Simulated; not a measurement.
# Mg12S11, LDA: a self-consistent calculation at fixed positions

Program: an electronic-structure code (development build), plane waves with its own PAW datasets. The cell is a crystal's, with a point defect. It was generated, and needn't be a real material.

## Input

Lengths are in Å, energies in eV and positions fractional. Keys for the starting density, mixing and convergence are left out.

```yaml
crystal:
  lattice:
    - [0.0, 5.18794152, 5.18794152]
    - [5.18794152, 0.0, 5.18794152]
    - [7.78191229, 7.78191229, 0.0]
  atoms:
    - { symbol: Mg, position: [0.0, 0.0, 0.0] }
    - { symbol: Mg, position: [0.0, 0.0, 0.333333333] }
    - { symbol: Mg, position: [0.001763473, 0.001763473, 0.665491018], spin: 0.1667 }
    - { symbol: Mg, position: [0.001763473, 0.498236527, 0.001175649], spin: 0.1667 }
    - { symbol: Mg, position: [0.0, 0.5, 0.333333333] }
    - { symbol: Mg, position: [0.001763473, 0.498236527, 0.665491018], spin: 0.1667 }
    - { symbol: Mg, position: [0.498236527, 0.001763473, 0.001175649], spin: 0.1667 }
    - { symbol: Mg, position: [0.5, 0.0, 0.333333333] }
    - { symbol: Mg, position: [0.498236527, 0.001763473, 0.665491018], spin: 0.1667 }
    - { symbol: Mg, position: [0.498236527, 0.498236527, 0.001175649], spin: 0.1667 }
    - { symbol: Mg, position: [0.5, 0.5, 0.333333333] }
    - { symbol: Mg, position: [0.5, 0.5, 0.666666667] }
    - { symbol: S, position: [0.25, 0.25, 0.166666667] }
    - { symbol: S, position: [0.25, 0.25, 0.5] }
    - { symbol: S, position: [0.25, 0.25, 0.833333333] }
    - { symbol: S, position: [0.25, 0.75, 0.166666667] }
    - { symbol: S, position: [0.25, 0.75, 0.5] }
    - { symbol: S, position: [0.25, 0.75, 0.833333333] }
    - { symbol: S, position: [0.75, 0.25, 0.166666667] }
    - { symbol: S, position: [0.75, 0.25, 0.5] }
    - { symbol: S, position: [0.75, 0.25, 0.833333333] }
    - { symbol: S, position: [0.75, 0.75, 0.166666667] }
    - { symbol: S, position: [0.75, 0.75, 0.5] }
kpoints:
  mp_grid: { grid: [3, 3, 2], shift: [0.5, 0.5, 0.5] }
magnetization:
  spin_polarized: true
scf:
  occupations: { method: fermi_dirac }
hamiltonian:
  pseudopotentials: { kind: paw }
  xc: lda
basis:
  ecutwfc: 420
total_charge: 1
```

## Result

- Free energy: -32423.7420 eV per cell, -1409.7279 eV per atom (its zero depends on the PAW datasets)
- Energy extrapolated to zero smearing: -32423.7152 eV per cell
- Valence electrons: 185
- k-points at the start of the run: 6
- Spin: collinear, with every site's spin moment under 0.01 μB

Electrons near each atom are the smooth valence density's integral over a sphere (radii in Å: Mg 1.40, S 1.32). The spheres may overlap, only waves up to 11 Å⁻¹ are summed, and the values aren't ionic charges.

| Atom | Electrons |
|---|---|
| Mg 1 | 8.98 |
| Mg 2 | 8.97 |
| Mg 3 | 8.91 |
| Mg 4 | 8.91 |
| Mg 5 | 8.97 |
| Mg 6 | 8.91 |
| Mg 7 | 8.91 |
| Mg 8 | 8.97 |
| Mg 9 | 8.91 |
| Mg 10 | 8.91 |
| Mg 11 | 8.97 |
| Mg 12 | 8.98 |
| S 13 | 5.44 |
| S 14 | 5.44 |
| S 15 | 5.41 |
| S 16 | 5.42 |
| S 17 | 5.42 |
| S 18 | 5.41 |
| S 19 | 5.42 |
| S 20 | 5.42 |
| S 21 | 5.41 |
| S 22 | 5.42 |
| S 23 | 5.42 |

Long-wave Fourier components of the smooth valence density, as its integral over the cell times exp(-iG·r), in electrons:

| h k l | d, Å | Re | Im |
|---|---|---|---|
| 0 0 1 | 8.986 | -3.00 | -5.20 |
| 1 1 1 | 6.354 | 2.82 | 4.88 |
| 1 0 1 | 5.990 | 4.57 | -2.64 |
| 0 1 1 | 5.990 | 4.57 | -2.64 |
| 0 1 0 | 5.990 | 0.00 | -5.70 |
| 1 0 0 | 5.990 | 0.00 | -5.70 |
| 1 1 2 | 5.188 | -2.65 | 4.59 |
| 1 1 0 | 5.188 | 4.74 | 0.00 |
| 0 0 2 | 4.493 | 2.55 | -4.42 |
| 1 0 2 | 4.359 | 3.55 | 2.05 |
| 0 1 2 | 4.359 | 3.55 | 2.05 |
| 1 0 -1 | 4.359 | -3.92 | -2.27 |
| 0 1 -1 | 4.359 | -3.92 | -2.27 |
| 1 1 3 | 3.668 | -3.52 | 0.00 |

This state isn't known to be the ground state.
